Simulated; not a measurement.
# CdGe2Te4, r2SCAN: a self-consistent calculation at fixed positions

Program: an electronic-structure code (development build), plane waves with its own PAW datasets. The cell is a known structure type with other elements put in, at an estimated volume. It was generated, and needn't be a real material.

## Input

Lengths are in Å, energies in eV and positions fractional. Keys for the starting density, mixing and convergence are left out.

```yaml
crystal:
  lattice:
    - [0.0, 5.981863, 0.0]
    - [5.981863, 0.0, 0.0]
    - [2.990931, 2.990931, -5.977525]
  atoms:
    - { symbol: Cd, position: [0.0, 0.0, 0.0] }
    - { symbol: Ge, position: [0.5, 0.5, 0.0] }
    - { symbol: Ge, position: [0.75, 0.25, 0.5] }
    - { symbol: Te, position: [0.37, 0.39, 0.74] }
    - { symbol: Te, position: [0.61, 0.11, 0.26] }
    - { symbol: Te, position: [0.89, 0.87, 0.74] }
    - { symbol: Te, position: [0.13, 0.63, 0.26] }
kpoints:
  mp_grid: { grid: [4, 4, 3], shift: [0.5, 0.5, 0.5] }
magnetization:
  spin_polarized: false
scf:
  occupations: { method: methfessel_paxton, width: 0.1751 }
  lower_state_search: "off"
hamiltonian:
  pseudopotentials: { kind: paw }
  xc: r2scan
basis:
  ecutwfc: 500
```

## Result

- Free energy: -44852.5620 eV per cell, -6407.5089 eV per atom (its zero depends on the PAW datasets)
- Energy extrapolated to zero smearing: -44852.5594 eV per cell
- Valence electrons: 112
- k-points at the start of the run: 24
- Spin: not polarised

Electrons near each atom are the smooth valence density's integral over a sphere (radii in Å: Cd 1.40, Ge 1.40, Te 1.40). The spheres may overlap, only waves up to 11 Å⁻¹ are summed, and the values aren't ionic charges.

| Atom | Electrons |
|---|---|
| Cd 1 | 19.03 |
| Ge 2 | 12.98 |
| Ge 3 | 12.98 |
| Te 4 | 14.23 |
| Te 5 | 14.23 |
| Te 6 | 14.23 |
| Te 7 | 14.23 |

Long-wave Fourier components of the smooth valence density, as its integral over the cell times exp(-iG·r), in electrons:

| h k l | d, Å | Re | Im |
|---|---|---|---|
| 0 0 1 | 5.978 | 14.3 | 0.00 |
| 0 1 0 | 5.350 | 5.23 | -9.62 |
| 1 0 0 | 5.350 | 5.23 | 9.62 |
| 0 1 1 | 5.350 | 5.23 | 9.63 |
| 1 0 1 | 5.350 | 5.22 | -9.62 |
| 1 -1 0 | 4.230 | 15.8 | 0.00 |
| 1 1 1 | 4.230 | 15.8 | 0.00 |
| 1 -1 1 | 3.453 | 35.4 | 41.8 |
| 1 -1 -1 | 3.453 | 35.4 | -41.8 |
| 1 1 0 | 3.453 | 35.4 | 41.8 |
| 1 1 2 | 3.453 | 35.4 | -41.8 |
| 0 1 -1 | 3.317 | 4.20 | 11.6 |
| 1 0 -1 | 3.317 | 4.19 | -11.6 |
| 0 1 2 | 3.317 | 4.20 | -11.6 |

This state isn't known to be the ground state.
